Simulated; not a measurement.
# Hf2Pd, RPBE with spin-orbit coupling: a self-consistent calculation at fixed positions

Program: an electronic-structure code (development build), plane waves with its own PAW datasets. The cell is a known structure type with other elements put in, at an estimated volume. It was generated, and needn't be a real material.

## Input

Lengths are in Å, energies in eV and positions fractional. Keys for the starting density, mixing and convergence are left out.

```yaml
crystal:
  lattice:
    - [0.0, 3.12119273, 0.0]
    - [3.12119273, 0.0, 0.0]
    - [1.56059686, 1.56059686, -5.60581138]
  atoms:
    - { symbol: Hf, position: [0.34, 0.34, 0.32] }
    - { symbol: Hf, position: [0.66, 0.66, 0.68] }
    - { symbol: Pd, position: [0.0, 0.0, 0.0], spin: 1, spin_axis: [0.25904, 0.25904, -0.93048] }
kpoints:
  mp_grid: { grid: [6, 6, 3], shift: [0.5, 0.5, 0.0] }
magnetization:
  noncollinear: true
  spin_orbit: true
scf:
  occupations: { method: cold, width: 0.2377 }
hamiltonian:
  pseudopotentials: { kind: paw_fr }
  xc: rpbe
basis:
  ecutwfc: 420
```

## Result

- Free energy: -38488.6063 eV per cell, -12829.5354 eV per atom (its zero depends on the PAW datasets)
- Energy extrapolated to zero smearing: -38488.6083 eV per cell
- Valence electrons: 70
- k-points at the start of the run: 33
- Spin: spinor wavefunctions, with every site's spin moment under 0.01 μB

Electrons near each atom are the smooth valence density's integral over a sphere (radii in Å: Hf 1.40, Pd 1.40). The spheres may overlap, only waves up to 11 Å⁻¹ are summed, and the values aren't ionic charges.

| Atom | Electrons |
|---|---|
| Hf 1 | 24.13 |
| Hf 2 | 24.13 |
| Pd 3 | 17.49 |

Long-wave Fourier components of the smooth valence density, as its integral over the cell times exp(-iG·r), in electrons:

| h k l | d, Å | Re | Im |
|---|---|---|---|
| 0 0 1 | 5.606 | -3.74 | 0.00 |
| 0 1 1 | 3.007 | -6.96 | 0.00 |
| 1 0 1 | 3.007 | -6.96 | 0.00 |
| 0 1 0 | 3.007 | -6.96 | 0.00 |
| 1 0 0 | 3.007 | -6.96 | 0.00 |
| 0 0 2 | 2.803 | -10.0 | 0.00 |
| 0 1 2 | 2.396 | 38.3 | 0.00 |
| 1 0 2 | 2.396 | 38.3 | 0.00 |
| 0 1 -1 | 2.396 | 38.3 | 0.00 |
| 1 0 -1 | 2.396 | 38.3 | 0.00 |
| 1 -1 0 | 2.207 | 35.4 | 0.00 |
| 1 1 1 | 2.207 | 35.4 | 0.00 |
| 1 1 2 | 2.054 | -2.92 | 0.00 |
| 1 -1 1 | 2.054 | -2.92 | 0.00 |

This state isn't known to be the ground state.
